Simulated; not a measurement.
# Ca3Ba3Tl3, HSE06: a self-consistent calculation at fixed positions

Program: an electronic-structure code (development build), plane waves with its own PAW datasets. The cell is a known structure type with other elements put in, at an estimated volume. It was generated, and needn't be a real material.

## Input

Lengths are in Å, energies in eV and positions fractional. Keys for the starting density, mixing and convergence are left out.

```yaml
crystal:
  lattice:
    - [2.702228, 4.680392, 0.0]
    - [-2.702228, 4.680392, 0.0]
    - [0.0, 0.0, 12.040333]
  atoms:
    - { symbol: Ca, position: [0.0, 0.0, 0.3342] }
    - { symbol: Ca, position: [0.0, 0.0, 0.6658] }
    - { symbol: Ca, position: [0.0, 0.0, 0.0] }
    - { symbol: Ba, position: [0.6667, 0.6666, 0.208] }
    - { symbol: Ba, position: [0.6666, 0.6667, 0.792] }
    - { symbol: Ba, position: [0.3333, 0.3334, 0.5] }
    - { symbol: Tl, position: [0.3333, 0.3334, 0.1533] }
    - { symbol: Tl, position: [0.3334, 0.3333, 0.8467] }
    - { symbol: Tl, position: [0.6667, 0.6666, 0.5] }
kpoints:
  mp_grid: { grid: [2, 2, 1], shift: [0, 0, 0] }
magnetization:
  spin_polarized: false
scf:
  occupations: { method: fermi_dirac, width: 0.0865 }
hamiltonian:
  pseudopotentials: { kind: paw }
  xc: hse06
basis:
  ecutwfc: 420
```

## Result

The hybrid ran on the mesh above. Its free energy and density were then corrected to a 4×4×2 mesh, by adding the change that a PBE run showed between the two meshes.

- Free energy: -57659.6056 eV per cell, -6406.6228 eV per atom (its zero depends on the PAW datasets)
- Valence electrons: 99
- k-points at the start of the run: 4
- Spin: not polarised

Electrons near each atom are the smooth valence density's integral over a sphere (radii in Å: Ca 1.40, Ba 1.40, Tl 1.40). The spheres may overlap, only waves up to 11 Å⁻¹ are summed, and the values aren't ionic charges.

| Atom | Electrons |
|---|---|
| Ca 1 | 8.37 |
| Ca 2 | 8.37 |
| Ca 3 | 8.27 |
| Ba 4 | 7.48 |
| Ba 5 | 7.48 |
| Ba 6 | 7.47 |
| Tl 7 | 11.39 |
| Tl 8 | 11.39 |
| Tl 9 | 11.46 |

Long-wave Fourier components of the smooth valence density, as its integral over the cell times exp(-iG·r), in electrons:

| h k l | d, Å | Re | Im |
|---|---|---|---|
| 0 0 1 | 12.040 | -2.77 | 0.00 |
| 0 0 2 | 6.020 | -1.89 | 0.00 |
| 0 1 0 | 4.680 | -1.77 | -3.32 |
| 1 0 0 | 4.680 | -1.77 | -3.31 |
| 1 1 0 | 4.680 | -1.76 | 3.32 |
| 0 1 1 | 4.362 | 0.67 | -10.2 |
| 0 1 -1 | 4.362 | 0.67 | -10.2 |
| 1 0 1 | 4.362 | 0.66 | -10.2 |
| 1 0 -1 | 4.362 | 0.66 | -10.2 |
| 1 1 1 | 4.362 | 0.67 | 10.2 |
| 1 1 -1 | 4.362 | 0.67 | 10.2 |
| 0 0 3 | 4.013 | -19.0 | 0.00 |
| 0 1 2 | 3.695 | 0.57 | 1.27 |
| 0 1 -2 | 3.695 | 0.57 | 1.26 |

This state isn't known to be the ground state.
